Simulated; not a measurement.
# Bi4P6, PBE: a self-consistent calculation at fixed positions

Program: an electronic-structure code (development build), plane waves with its own PAW datasets. The cell is a known structure type with other elements put in, at an estimated volume. It was generated, and needn't be a real material.

## Input

Lengths are in Å, energies in eV and positions fractional. Keys for the starting density, mixing and convergence are left out.

```yaml
crystal:
  lattice:
    - [6.066713, 0.0, 0.0]
    - [0.0, 6.066713, 0.0]
    - [0.0, 0.0, 6.066713]
  atoms:
    - { symbol: Bi, position: [0.5, 0.5, 0.5] }
    - { symbol: Bi, position: [0.5, 0.0, 0.0] }
    - { symbol: Bi, position: [0.0, 0.0, 0.5] }
    - { symbol: Bi, position: [0.0, 0.5, 0.0] }
    - { symbol: P, position: [0.25, 0.75, 0.75] }
    - { symbol: P, position: [0.25, 0.75, 0.25] }
    - { symbol: P, position: [0.75, 0.25, 0.75] }
    - { symbol: P, position: [0.25, 0.25, 0.75] }
    - { symbol: P, position: [0.75, 0.25, 0.25] }
    - { symbol: P, position: [0.75, 0.75, 0.25] }
kpoints:
  mp_grid: { grid: [3, 3, 3], shift: [0.0, 0.0, 0.0] }
magnetization:
  spin_polarized: false
scf:
  occupations: { method: gaussian, width: 0.035 }
  lower_state_search: "off"
hamiltonian:
  pseudopotentials: { kind: paw }
  xc: pbe
basis:
  ecutwfc: 420
```

## Result

- Free energy: -54110.2586 eV per cell, -5411.0259 eV per atom (its zero depends on the PAW datasets)
- Energy extrapolated to zero smearing: -54110.2538 eV per cell
- Valence electrons: 90
- k-points at the start of the run: 4
- Spin: not polarised

Electrons near each atom are the smooth valence density's integral over a sphere (radii in Å: Bi 1.40, P 1.39). The spheres may overlap, only waves up to 11 Å⁻¹ are summed, and the values aren't ionic charges.

| Atom | Electrons |
|---|---|
| Bi 1 | 13.05 |
| Bi 2 | 13.05 |
| Bi 3 | 13.05 |
| Bi 4 | 13.05 |
| P 5 | 4.57 |
| P 6 | 4.57 |
| P 7 | 4.57 |
| P 8 | 4.57 |
| P 9 | 4.57 |
| P 10 | 4.57 |

Long-wave Fourier components of the smooth valence density, as its integral over the cell times exp(-iG·r), in electrons:

| h k l | d, Å | Re | Im |
|---|---|---|---|
| 0 1 1 | 4.290 | 6.11 | 0.00 |
| 0 1 -1 | 4.290 | -6.11 | 0.00 |
| 1 0 1 | 4.290 | 6.11 | 0.00 |
| 1 0 -1 | 4.290 | -6.11 | 0.00 |
| 1 1 0 | 4.290 | 6.11 | 0.00 |
| 1 -1 0 | 4.290 | -6.11 | 0.00 |
| 1 1 1 | 3.503 | -36.5 | 0.00 |
| 1 1 -1 | 3.503 | -36.5 | 0.00 |
| 1 -1 1 | 3.503 | -36.5 | 0.00 |
| 1 -1 -1 | 3.503 | -36.5 | 0.00 |
| 0 0 2 | 3.033 | 21.0 | 0.00 |
| 0 2 0 | 3.033 | 21.0 | 0.00 |
| 2 0 0 | 3.033 | 21.0 | 0.00 |
| 1 1 2 | 2.477 | -2.07 | 0.00 |

This state isn't known to be the ground state.
